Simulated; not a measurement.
# Ni2Cl4, B3LYP: a self-consistent calculation at fixed positions

Program: an electronic-structure code (development build), plane waves with its own PAW datasets. The cell is strained, with displaced atoms. It was generated, and needn't be a real material.

## Input

Lengths are in Å, energies in eV and positions fractional. Keys for the starting density, mixing and convergence are left out.

```yaml
crystal:
  lattice:
    - [5.343674, 3.077008, 0.002647]
    - [-1.787684, 3.088196, -0.013377]
    - [1.794292, 1.008025, 5.831667]
  atoms:
    - { symbol: Ni, position: [0.001011, 0.001805, 0.99179], spin: 2.0 }
    - { symbol: Ni, position: [0.49681, 0.517466, 0.987459], spin: 2.0 }
    - { symbol: Cl, position: [0.237976, 0.517275, 0.76183], spin: 0.0 }
    - { symbol: Cl, position: [0.756928, 0.936738, 0.746282], spin: 0.0 }
    - { symbol: Cl, position: [0.250487, 0.002794, 0.251405], spin: 0.0 }
    - { symbol: Cl, position: [0.743231, 0.492731, 0.265314], spin: 0.0 }
kpoints:
  mp_grid: { grid: [2, 3, 2], shift: [0, 0, 0] }
magnetization:
  spin_polarized: true
scf:
  occupations: { method: gaussian, width: 0.0954 }
hamiltonian:
  pseudopotentials: { kind: paw }
  xc: b3lyp
basis:
  ecutwfc: 420
```

## Result

The hybrid ran on the mesh above. Its free energy and density were then corrected to a 3×5×3 mesh, by adding the change that a BLYP run showed between the two meshes.

- Free energy: -16036.7164 eV per cell, -2672.7861 eV per atom (its zero depends on the PAW datasets)
- Valence electrons: 64
- k-points at the start of the run: 8
- Spin: collinear
- Total spin moment of the cell: about 4.0 μB

Electrons near each atom are the smooth valence density's integral over a sphere (radii in Å: Ni 1.38, Cl 1.28). The spheres may overlap, only waves up to 11 Å⁻¹ are summed, and the values aren't ionic charges. The spin moments are the program's own, from other spheres that don't overlap.

| Atom | Electrons | Spin moment, μB |
|---|---|---|
| Ni 1 | 16.97 | 1.66 |
| Ni 2 | 16.97 | 1.66 |
| Cl 3 | 6.25 | 0.14 |
| Cl 4 | 6.23 | 0.14 |
| Cl 5 | 6.20 | 0.15 |
| Cl 6 | 6.18 | 0.15 |

Long-wave Fourier components of the smooth valence density, as its integral over the cell times exp(-iG·r), in electrons:

| h k l | d, Å | Re | Im |
|---|---|---|---|
| 0 0 1 | 5.831 | 32.2 | 2.05 |
| 1 0 0 | 5.814 | 0.43 | -0.39 |
| 1 0 1 | 5.042 | 0.06 | -0.96 |
| 0 1 0 | 3.568 | -0.22 | 3.31 |
| 1 0 -1 | 3.566 | 0.09 | -1.50 |
| 0 1 -1 | 3.054 | 2.22 | 1.99 |
| 1 0 2 | 3.044 | -0.04 | -1.08 |
| 1 1 0 | 3.042 | 26.0 | -1.66 |
| 1 -1 0 | 3.041 | 27.7 | 1.42 |
| 2 0 1 | 3.037 | 27.0 | 2.14 |
| 0 1 1 | 3.033 | -2.03 | 0.76 |
| 1 -1 1 | 2.921 | 13.0 | 4.85 |
| 0 0 2 | 2.915 | 12.9 | 4.53 |
| 2 0 0 | 2.907 | 13.1 | -0.12 |

This state isn't known to be the ground state.
